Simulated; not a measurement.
# Na2AuO6W, a composed functional: a self-consistent calculation at fixed positions

Program: an electronic-structure code (development build), plane waves with its own PAW datasets. The cell is a known structure type with other elements put in, at an estimated volume. It was generated, and needn't be a real material.

## Input

Lengths are in Å, energies in eV and positions fractional. Keys for the starting density, mixing and convergence are left out.

```yaml
crystal:
  lattice:
    - [0.0, 5.235619, 0.0]
    - [5.235619, 0.0, 0.0]
    - [2.617809, 2.617809, -4.05787]
  atoms:
    - { symbol: Na, position: [0.75, 0.25, 0.5] }
    - { symbol: Na, position: [0.25, 0.75, 0.5] }
    - { symbol: Au, position: [0.0, 0.0, 0.0] }
    - { symbol: O, position: [0.276, 0.276, 0.448] }
    - { symbol: O, position: [0.724, 0.724, 0.552] }
    - { symbol: W, position: [0.5, 0.5, 0.0] }
    - { symbol: O, position: [0.213, 0.289, 0.0] }
    - { symbol: O, position: [0.289, 0.787, 0.0] }
    - { symbol: O, position: [0.787, 0.711, 0.0] }
    - { symbol: O, position: [0.711, 0.213, 0.0] }
kpoints:
  mp_grid: { grid: [4, 4, 5], shift: [0.0, 0.0, 0.5] }
magnetization:
  spin_polarized: false
scf:
  occupations: { method: fermi_dirac }
  lower_state_search: "off"
hamiltonian:
  pseudopotentials: { kind: paw }
  xc: { exchange: { pbe: 0.51, rpw86: 0.49 }, correlation: pbe }
basis:
  ecutwfc: 420
```

## Result

- Free energy: -30009.2333 eV per cell, -3000.9233 eV per atom (its zero depends on the PAW datasets)
- Energy extrapolated to zero smearing: -30009.2169 eV per cell
- Valence electrons: 87
- k-points at the start of the run: 42
- Spin: not polarised

Electrons near each atom are the smooth valence density's integral over a sphere (radii in Å: Na 1.40, Au 1.40, O 0.95, W 1.40). The spheres may overlap, only waves up to 11 Å⁻¹ are summed, and the values aren't ionic charges.

| Atom | Electrons |
|---|---|
| Na 1 | 8.29 |
| Na 2 | 8.29 |
| Au 3 | 18.84 |
| O 4 | 5.77 |
| O 5 | 5.77 |
| W 6 | 14.22 |
| O 7 | 5.88 |
| O 8 | 5.88 |
| O 9 | 5.88 |
| O 10 | 5.88 |

Long-wave Fourier components of the smooth valence density, as its integral over the cell times exp(-iG·r), in electrons:

| h k l | d, Å | Re | Im |
|---|---|---|---|
| 0 1 0 | 4.400 | 2.98 | 0.00 |
| 0 1 1 | 4.400 | 2.98 | 0.00 |
| 1 0 0 | 4.400 | 2.97 | 0.00 |
| 1 0 1 | 4.400 | 2.97 | 0.00 |
| 0 0 1 | 4.058 | 19.4 | 0.00 |
| 1 1 1 | 3.702 | 16.5 | 0.00 |
| 1 -1 0 | 3.702 | 16.5 | 0.00 |
| 1 1 0 | 2.735 | 20.7 | 0.00 |
| 1 1 2 | 2.735 | 20.7 | 0.00 |
| 1 -1 1 | 2.735 | 20.7 | 0.00 |
| 1 -1 -1 | 2.735 | 20.7 | 0.00 |
| 0 2 1 | 2.618 | 22.3 | 0.00 |
| 2 0 1 | 2.618 | 22.3 | 0.00 |
| 0 1 2 | 2.403 | 7.23 | 0.00 |

This state isn't known to be the ground state.
